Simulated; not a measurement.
# La3Ga, a composed functional: a self-consistent calculation at fixed positions

Program: an electronic-structure code (development build), plane waves with its own PAW datasets. The cell matches entry 1523110 of the Crystallography Open Database, at 1.008 times its volume per atom.

## Input

Lengths are in Å, energies in eV and positions fractional. Keys for the starting density, mixing and convergence are left out.

```yaml
crystal:
  lattice:
    - [5.674976, 0.0, 0.0]
    - [0.0, 5.674976, 0.0]
    - [0.0, 0.0, 5.674976]
  atoms:
    - { symbol: La, position: [0.0, 0.5, 0.5] }
    - { symbol: La, position: [0.5, 0.0, 0.5] }
    - { symbol: La, position: [0.5, 0.5, 0.0] }
    - { symbol: Ga, position: [0.0, 0.0, 0.0] }
kpoints:
  mp_grid: { grid: [3, 3, 3], shift: [0.0, 0.0, 0.0] }
magnetization:
  spin_polarized: false
scf:
  occupations: { method: tetrahedron }
  lower_state_search: "off"
hamiltonian:
  pseudopotentials: { kind: paw }
  xc: { exchange: r2scan, correlation: pbesol }
basis:
  ecutwfc: 500
```

## Result

- Free energy: -22618.7541 eV per cell, -5654.6885 eV per atom (its zero depends on the PAW datasets)
- Valence electrons: 46
- k-points at the start of the run: 4
- Spin: not polarised

Electrons near each atom are the smooth valence density's integral over a sphere (radii in Å: La 1.40, Ga 1.40). The spheres may overlap, only waves up to 11 Å⁻¹ are summed, and the values aren't ionic charges.

| Atom | Electrons |
|---|---|
| La 1 | 8.06 |
| La 2 | 8.06 |
| La 3 | 8.06 |
| Ga 4 | 11.57 |

Long-wave Fourier components of the smooth valence density, as its integral over the cell times exp(-iG·r), in electrons:

| h k l | d, Å | Re | Im |
|---|---|---|---|
| 0 0 1 | 5.675 | 3.73 | 0.00 |
| 0 1 0 | 5.675 | 3.73 | 0.00 |
| 1 0 0 | 5.675 | 3.73 | 0.00 |
| 0 1 1 | 4.013 | 4.80 | 0.00 |
| 0 1 -1 | 4.013 | 4.80 | 0.00 |
| 1 0 1 | 4.013 | 4.80 | 0.00 |
| 1 0 -1 | 4.013 | 4.80 | 0.00 |
| 1 1 0 | 4.013 | 4.80 | 0.00 |
| 1 -1 0 | 4.013 | 4.80 | 0.00 |
| 1 1 1 | 3.276 | 22.9 | 0.00 |
| 1 1 -1 | 3.276 | 22.9 | 0.00 |
| 1 -1 1 | 3.276 | 22.9 | 0.00 |
| 1 -1 -1 | 3.276 | 22.9 | 0.00 |
| 0 0 2 | 2.837 | 19.3 | 0.00 |

This state isn't known to be the ground state.
